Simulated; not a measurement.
# Si2O2I2, r2SCAN: a self-consistent calculation at fixed positions

Program: an electronic-structure code (development build), plane waves with its own PAW datasets. The cell is a known structure type with other elements put in, at an estimated volume. It was generated, and needn't be a real material.

## Input

Lengths are in Å, energies in eV and positions fractional. Keys for the starting density, mixing and convergence are left out.

```yaml
crystal:
  lattice:
    - [3.817563, 0.0, 0.0]
    - [0.0, 3.817563, 0.0]
    - [0.0, 0.0, 8.659879]
  atoms:
    - { symbol: Si, position: [0.0, 0.5, 0.13] }
    - { symbol: Si, position: [0.5, 0.0, 0.87] }
    - { symbol: O, position: [0.0, 0.0, 0.0] }
    - { symbol: O, position: [0.5, 0.5, 0.0] }
    - { symbol: I, position: [0.0, 0.5, 0.67] }
    - { symbol: I, position: [0.5, 0.0, 0.33] }
kpoints:
  mp_grid: { grid: [5, 5, 2], shift: [0.5, 0.5, 0.5] }
magnetization:
  spin_polarized: false
scf:
  occupations: { method: fermi_dirac }
  lower_state_search: "off"
hamiltonian:
  pseudopotentials: { kind: paw }
  xc: r2scan
basis:
  ecutwfc: 500
```

## Result

- Free energy: -17468.3402 eV per cell, -2911.3900 eV per atom (its zero depends on the PAW datasets)
- Energy extrapolated to zero smearing: -17468.2796 eV per cell
- Valence electrons: 54
- k-points at the start of the run: 6
- Spin: not polarised

Electrons near each atom are the smooth valence density's integral over a sphere (radii in Å: Si 1.40, O 0.95, I 1.40). The spheres may overlap, only waves up to 11 Å⁻¹ are summed, and the values aren't ionic charges.

| Atom | Electrons |
|---|---|
| Si 1 | 2.75 |
| Si 2 | 2.75 |
| O 3 | 5.56 |
| O 4 | 5.56 |
| I 5 | 15.01 |
| I 6 | 15.01 |

Long-wave Fourier components of the smooth valence density, as its integral over the cell times exp(-iG·r), in electrons:

| h k l | d, Å | Re | Im |
|---|---|---|---|
| 0 0 1 | 8.660 | 0.89 | 0.00 |
| 0 0 2 | 4.330 | -3.81 | 0.00 |
| 0 1 1 | 3.493 | 0.00 | -18.0 |
| 0 1 -1 | 3.493 | 0.00 | 18.0 |
| 1 0 1 | 3.493 | 0.00 | 18.0 |
| 1 0 -1 | 3.493 | 0.00 | -18.0 |
| 0 0 3 | 2.887 | 26.7 | 0.00 |
| 0 1 2 | 2.864 | 0.00 | 17.8 |
| 0 1 -2 | 2.864 | 0.00 | -17.8 |
| 1 0 2 | 2.864 | 0.00 | -17.8 |
| 1 0 -2 | 2.864 | 0.00 | 17.8 |
| 1 1 0 | 2.699 | -11.2 | 0.00 |
| 1 -1 0 | 2.699 | -11.2 | 0.00 |
| 1 1 1 | 2.577 | 15.8 | 0.00 |

This state isn't known to be the ground state.
